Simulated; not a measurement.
# Cu2O2, r2SCAN +U: a self-consistent calculation at fixed positions

Program: an electronic-structure code (development build), plane waves with its own PAW datasets. The cell is a known structure type with other elements put in, at an estimated volume. It was generated, and needn't be a real material.

## Input

Lengths are in Å, energies in eV and positions fractional. Keys for the starting density, mixing and convergence are left out.

```yaml
crystal:
  lattice:
    - [2.0673427, 2.0673427, 0.0]
    - [-2.0673427, 2.0673427, 0.0]
    - [0.0, 0.0, 4.1346854]
  atoms:
    - { symbol: Cu, position: [0.0, 0.0, 0.0], spin: 1.0 }
    - { symbol: Cu, position: [0.5, 0.5, 0.5], spin: 1.0 }
    - { symbol: O, position: [0.0, 0.0, 0.5] }
    - { symbol: O, position: [0.5, 0.5, 0.0] }
kpoints:
  mp_grid: { grid: [6, 6, 4], shift: [0.5, 0.5, 0.5] }
magnetization:
  spin_polarized: true
scf:
  occupations: { method: gaussian, width: 0.0389 }
hamiltonian:
  pseudopotentials: { kind: paw }
  xc: r2scan
  hubbard:
    sites: [{ species: Cu, l: d, u_eff: 4.42 }]
    projectors: all-electron-ortho-atomic
basis:
  ecutwfc: 500
```

## Result

- Free energy: -14394.8096 eV per cell, -3598.7024 eV per atom (its zero depends on the PAW datasets)
- Energy extrapolated to zero smearing: -14394.8090 eV per cell
- Valence electrons: 50
- k-points at the start of the run: 72 (the crystal's symmetry wasn't imposed)
- Spin: collinear
- Total spin moment of the cell: about 2.0 μB

Electrons near each atom are the smooth valence density's integral over a sphere (radii in Å: Cu 1.40, O 0.95). The spheres may overlap, only waves up to 11 Å⁻¹ are summed, and the values aren't ionic charges. The spin moments are the program's own, from other spheres that don't overlap.

| Atom | Electrons | Spin moment, μB |
|---|---|---|
| Cu 1 | 18.98 | 0.67 |
| Cu 2 | 18.98 | 0.67 |
| O 3 | 5.74 | 0.33 |
| O 4 | 5.74 | 0.33 |

Long-wave Fourier components of the smooth valence density, as its integral over the cell times exp(-iG·r), in electrons:

| h k l | d, Å | Re | Im |
|---|---|---|---|
| 0 1 1 | 2.387 | 18.3 | 0.00 |
| 0 1 -1 | 2.387 | 18.3 | 0.00 |
| 1 0 1 | 2.387 | 18.3 | 0.00 |
| 1 0 -1 | 2.387 | 18.3 | 0.00 |
| 0 0 2 | 2.067 | 29.8 | 0.00 |
| 1 1 0 | 2.067 | 29.7 | 0.00 |
| 1 -1 0 | 2.067 | 29.7 | 0.00 |
| 1 1 1 | 1.849 | 0.12 | 0.00 |
| 1 1 -1 | 1.849 | 0.12 | 0.00 |
| 1 -1 1 | 1.849 | -0.12 | 0.00 |
| 1 -1 -1 | 1.849 | -0.12 | 0.00 |
| 0 2 0 | 1.462 | 20.1 | 0.00 |
| 1 1 2 | 1.462 | 20.2 | 0.00 |
| 1 1 -2 | 1.462 | 20.2 | 0.00 |

A later search on this cell and these settings reached a state 6.8 meV per atom lower, so the state above isn't the ground state.
